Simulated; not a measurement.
# Cd2Er, PBE with spin-orbit coupling: a self-consistent calculation at fixed positions

Program: an electronic-structure code (development build), plane waves with its own PAW datasets. The cell is a known structure type with other elements put in, at an estimated volume. It was generated, and needn't be a real material.

## Input

Lengths are in Å, energies in eV and positions fractional. Keys for the starting density, mixing and convergence are left out.

```yaml
crystal:
  lattice:
    - [4.99019212, 0.0, 0.0]
    - [-2.49509606, 4.32163766, 0.0]
    - [0.0, 0.0, 3.4089259]
  atoms:
    - { symbol: Cd, position: [0.3333, 0.6667, 0.43] }
    - { symbol: Cd, position: [0.6667, 0.3333, 0.57] }
    - { symbol: Er, position: [0.0, 0.0, 0.0], spin: 3, spin_axis: [0.84432, 0.48553, -0.22666] }
kpoints:
  mp_grid: { grid: [4, 4, 5], shift: [0.0, 0.0, 0.5] }
magnetization:
  noncollinear: true
  spin_orbit: true
scf:
  occupations: { method: fermi_dirac }
hamiltonian:
  pseudopotentials: { kind: paw_fr }
  xc: pbe
basis:
  ecutwfc: 420
```

## Result

- Free energy: -28616.5878 eV per cell, -9538.8626 eV per atom (its zero depends on the PAW datasets)
- Energy extrapolated to zero smearing: -28616.4889 eV per cell
- Valence electrons: 62
- k-points at the start of the run: 42
- Spin: spinor wavefunctions
- Total spin moment of the cell: about (2.0, 1.2, -0.2) μB

Electrons near each atom are the smooth valence density's integral over a sphere (radii in Å: Cd 1.40, Er 1.40). The spheres may overlap, only waves up to 11 Å⁻¹ are summed, and the values aren't ionic charges. The spin moments are the program's own, under a smooth weight round each atom that overlaps its neighbours', so an atom can show some of a neighbour's spin and they needn't add up to the total.

| Atom | Electrons | Spin moment (x, y, z), μB |
|---|---|---|
| Cd 1 | 18.80 | 0.01, 0.01, 0.00 |
| Cd 2 | 18.80 | 0.01, 0.01, 0.00 |
| Er 3 | 19.89 | 1.81, 1.07, -0.18 |

Long-wave Fourier components of the smooth valence density, as the integral over the cell of the density times exp(-iG·r), in electrons:

| h k l | d, Å | Re | Im |
|---|---|---|---|
| 0 1 0 | 4.322 | 1.17 | 0.00 |
| 1 0 0 | 4.322 | 1.17 | 0.00 |
| 1 -1 0 | 4.322 | 1.15 | 0.00 |
| 0 0 1 | 3.409 | -10.8 | 0.00 |
| 0 1 1 | 2.676 | 33.7 | 0.00 |
| 0 1 -1 | 2.676 | 15.4 | 0.00 |
| 1 0 1 | 2.676 | 15.4 | 0.00 |
| 1 0 -1 | 2.676 | 33.7 | 0.00 |
| 1 -1 1 | 2.676 | 33.7 | 0.00 |
| 1 -1 -1 | 2.676 | 15.4 | 0.00 |
| 1 1 0 | 2.495 | 35.9 | 0.00 |
| 1 -2 0 | 2.495 | 35.9 | 0.00 |
| 2 -1 0 | 2.495 | 35.9 | 0.00 |
| 0 2 0 | 2.161 | 1.12 | 0.00 |

This state isn't known to be the ground state. An open f shell has many self-consistent states, and a run often ends in a higher one.
